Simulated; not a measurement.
# EuCuGa3, PBE: a self-consistent calculation at fixed positions

Program: an electronic-structure code (development build), plane waves with its own PAW datasets. The cell is strained, with displaced atoms. It was generated, and needn't be a real material.

## Input

Lengths are in Å, energies in eV and positions fractional. Keys for the starting density, mixing and convergence are left out.

```yaml
crystal:
  lattice:
    - [0.029941, 4.547521, -0.171417]
    - [4.252013, 0.029941, 0.011155]
    - [2.126977, 2.503859, -5.579541]
  atoms:
    - { symbol: Eu, position: [0.128996, 0.138982, 0.725836] }
    - { symbol: Cu, position: [0.541536, 0.539681, 0.949191] }
    - { symbol: Ga, position: [0.887708, 0.402368, 0.215409] }
    - { symbol: Ga, position: [0.37621, 0.883881, 0.242247] }
    - { symbol: Ga, position: [0.757595, 0.731385, 0.507022] }
kpoints:
  mp_grid: { grid: [5, 5, 4], shift: [0.5, 0.0, 0.0] }
magnetization:
  spin_polarized: false
scf:
  occupations: { method: fermi_dirac }
  lower_state_search: "off"
hamiltonian:
  pseudopotentials: { kind: paw }
  xc: pbe
basis:
  ecutwfc: 420
```

## Result

- Free energy: -26735.9464 eV per cell, -5347.1893 eV per atom (its zero depends on the PAW datasets)
- Energy extrapolated to zero smearing: -26735.4862 eV per cell
- Valence electrons: 75
- k-points at the start of the run: 51
- Spin: not polarised

Electrons near each atom are the smooth valence density's integral over a sphere (radii in Å: Eu 1.40, Cu 1.40, Ga 1.40). The spheres may overlap, only waves up to 11 Å⁻¹ are summed, and the values aren't ionic charges.

| Atom | Electrons |
|---|---|
| Eu 1 | 14.65 |
| Cu 2 | 18.47 |
| Ga 3 | 11.94 |
| Ga 4 | 11.95 |
| Ga 5 | 12.11 |

Long-wave Fourier components of the smooth valence density, as its integral over the cell times exp(-iG·r), in electrons:

| h k l | d, Å | Re | Im |
|---|---|---|---|
| 0 0 1 | 5.487 | 6.03 | -2.91 |
| 1 0 1 | 4.311 | -9.27 | -1.02 |
| 1 0 0 | 4.084 | -6.49 | 5.44 |
| 0 1 0 | 3.973 | -10.1 | 6.20 |
| 0 1 1 | 3.957 | -7.98 | -3.01 |
| 1 1 1 | 3.124 | 15.1 | -1.74 |
| 1 -1 0 | 3.081 | 15.2 | -2.37 |
| 1 0 2 | 2.961 | -18.5 | 6.95 |
| 0 1 -1 | 2.781 | -20.2 | -6.94 |
| 1 1 2 | 2.773 | 1.63 | 27.9 |
| 0 1 2 | 2.765 | -22.2 | 9.28 |
| 1 -1 1 | 2.754 | -0.53 | 31.5 |
| 1 0 -1 | 2.747 | -17.2 | -4.82 |
| 0 0 2 | 2.744 | -5.00 | 0.46 |

This state isn't known to be the ground state.
